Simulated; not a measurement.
# Sb4Br4S4, r2SCAN: a self-consistent calculation at fixed positions

Program: an electronic-structure code (development build), plane waves with its own PAW datasets. The cell is disordered. It was generated, and needn't be a real material.

## Input

Lengths are in Å, energies in eV and positions fractional. Keys for the starting density, mixing and convergence are left out.

```yaml
crystal:
  lattice:
    - [6.844076, -0.97352, -0.583495]
    - [0.335947, 6.829152, -1.004413]
    - [0.87175, -0.580822, 7.019876]
  atoms:
    - { symbol: Sb, position: [0.097723, 0.085723, 0.061783] }
    - { symbol: Sb, position: [0.485319, 0.852237, 0.964174] }
    - { symbol: Sb, position: [0.998412, 0.500983, 0.339518] }
    - { symbol: Sb, position: [0.363628, 0.412063, 0.572705] }
    - { symbol: Br, position: [0.723802, 0.764271, 0.59757] }
    - { symbol: Br, position: [0.628672, 0.299664, 0.06886] }
    - { symbol: Br, position: [0.747765, 0.05613, 0.343601] }
    - { symbol: Br, position: [0.135224, 0.941378, 0.609437] }
    - { symbol: S, position: [0.409121, 0.727978, 0.337537] }
    - { symbol: S, position: [0.277268, 0.469079, 0.999323] }
    - { symbol: S, position: [0.9867, 0.669691, 0.885034] }
    - { symbol: S, position: [0.763657, 0.358522, 0.69019] }
kpoints:
  mp_grid: { grid: [3, 3, 3], shift: [0.5, 0.0, 0.5] }
magnetization:
  spin_polarized: false
scf:
  occupations: { method: fermi_dirac }
  lower_state_search: "off"
hamiltonian:
  pseudopotentials: { kind: paw }
  xc: r2scan
basis:
  ecutwfc: 500
```

## Result

- Free energy: -40784.7196 eV per cell, -3398.7266 eV per atom (its zero depends on the PAW datasets)
- Energy extrapolated to zero smearing: -40784.5784 eV per cell
- Valence electrons: 112
- k-points at the start of the run: 14
- Spin: not polarised

Electrons near each atom are the smooth valence density's integral over a sphere (radii in Å: Sb 1.40, Br 1.40, S 1.32). The spheres may overlap, only waves up to 11 Å⁻¹ are summed, and the values aren't ionic charges.

| Atom | Electrons |
|---|---|
| Sb 1 | 12.77 |
| Sb 2 | 12.71 |
| Sb 3 | 12.73 |
| Sb 4 | 12.69 |
| Br 5 | 6.01 |
| Br 6 | 5.97 |
| Br 7 | 5.99 |
| Br 8 | 5.97 |
| S 9 | 5.01 |
| S 10 | 5.02 |
| S 11 | 4.95 |
| S 12 | 4.94 |

Long-wave Fourier components of the smooth valence density, as the integral over the cell of the density times exp(-iG·r), in electrons:

| h k l | d, Å | Re | Im |
|---|---|---|---|
| 0 0 1 | 6.922 | 3.23 | -3.83 |
| 1 0 0 | 6.912 | 1.40 | -9.30 |
| 0 1 0 | 6.727 | -6.73 | 1.84 |
| 0 1 -1 | 5.447 | 24.4 | 1.43 |
| 1 -1 0 | 4.998 | 0.01 | 9.67 |
| 1 0 1 | 4.974 | -1.91 | -14.5 |
| 1 0 -1 | 4.812 | -3.17 | 5.70 |
| 1 1 0 | 4.662 | -2.14 | -3.46 |
| 1 -1 1 | 4.461 | 3.70 | 12.0 |
| 0 1 1 | 4.376 | 14.0 | 1.41 |
| 1 1 -1 | 4.117 | 4.96 | -21.0 |
| 1 -1 -1 | 3.738 | -10.1 | -9.47 |
| 1 1 1 | 3.657 | -0.94 | -13.8 |
| 0 0 2 | 3.461 | 20.0 | -4.07 |

This state isn't known to be the ground state.
